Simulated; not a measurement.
# Y2S2, BLYP: a self-consistent calculation at fixed positions

Program: an electronic-structure code (development build), plane waves with its own PAW datasets. The cell is strained, with displaced atoms. It was generated, and needn't be a real material.

## Input

Lengths are in Å, energies in eV and positions fractional. Keys for the starting density, mixing and convergence are left out.

```yaml
crystal:
  lattice:
    - [-2.713122, 5.468062, 2.774913]
    - [2.799327, 0.03559, 2.789938]
    - [2.813932, 2.773944, 0.020984]
  atoms:
    - { symbol: "Y", position: [0.216136, 0.765327, 0.548381] }
    - { symbol: "Y", position: [0.780974, 0.271615, 0.456097] }
    - { symbol: S, position: [0.9967, 0.056778, 0.946354] }
    - { symbol: S, position: [0.525454, 0.546636, 0.935653] }
kpoints:
  mp_grid: { grid: [3, 5, 6], shift: [0.5, 0.0, 0.5] }
magnetization:
  spin_polarized: false
scf:
  occupations: { method: cold, width: 0.1161 }
  lower_state_search: "off"
hamiltonian:
  pseudopotentials: { kind: paw }
  xc: blyp
basis:
  ecutwfc: 420
```

## Result

- Free energy: -9543.0634 eV per cell, -2385.7659 eV per atom (its zero depends on the PAW datasets)
- Energy extrapolated to zero smearing: -9543.0637 eV per cell
- Valence electrons: 34
- k-points at the start of the run: 45
- Spin: not polarised

Electrons near each atom are the smooth valence density's integral over a sphere (radii in Å: Y 1.40, S 1.32). The spheres may overlap, only waves up to 11 Å⁻¹ are summed, and the values aren't ionic charges.

| Atom | Electrons |
|---|---|
| Y 1 | 9.02 |
| Y 2 | 9.06 |
| S 3 | 5.71 |
| S 4 | 5.46 |

Long-wave Fourier components of the smooth valence density, as its integral over the cell times exp(-iG·r), in electrons:

| h k l | d, Å | Re | Im |
|---|---|---|---|
| 1 0 0 | 6.337 | 3.73 | 0.96 |
| 0 1 1 | 3.383 | -3.25 | 0.02 |
| 0 1 0 | 3.344 | -0.35 | -0.17 |
| 1 0 1 | 3.329 | 0.88 | 0.29 |
| 1 1 1 | 3.235 | -5.28 | 1.27 |
| 0 0 1 | 3.203 | -5.27 | 2.36 |
| 1 -1 0 | 3.180 | -5.29 | 0.14 |
| 2 0 0 | 3.169 | -4.49 | -1.05 |
| 1 -1 -1 | 2.784 | 13.1 | 0.66 |
| 1 1 0 | 2.776 | 13.6 | -2.79 |
| 2 0 1 | 2.745 | 13.8 | 1.08 |
| 2 1 1 | 2.552 | -1.09 | 0.59 |
| 1 0 -1 | 2.544 | -3.84 | 0.32 |
| 2 -1 0 | 2.515 | -3.28 | 0.37 |

This state isn't known to be the ground state.
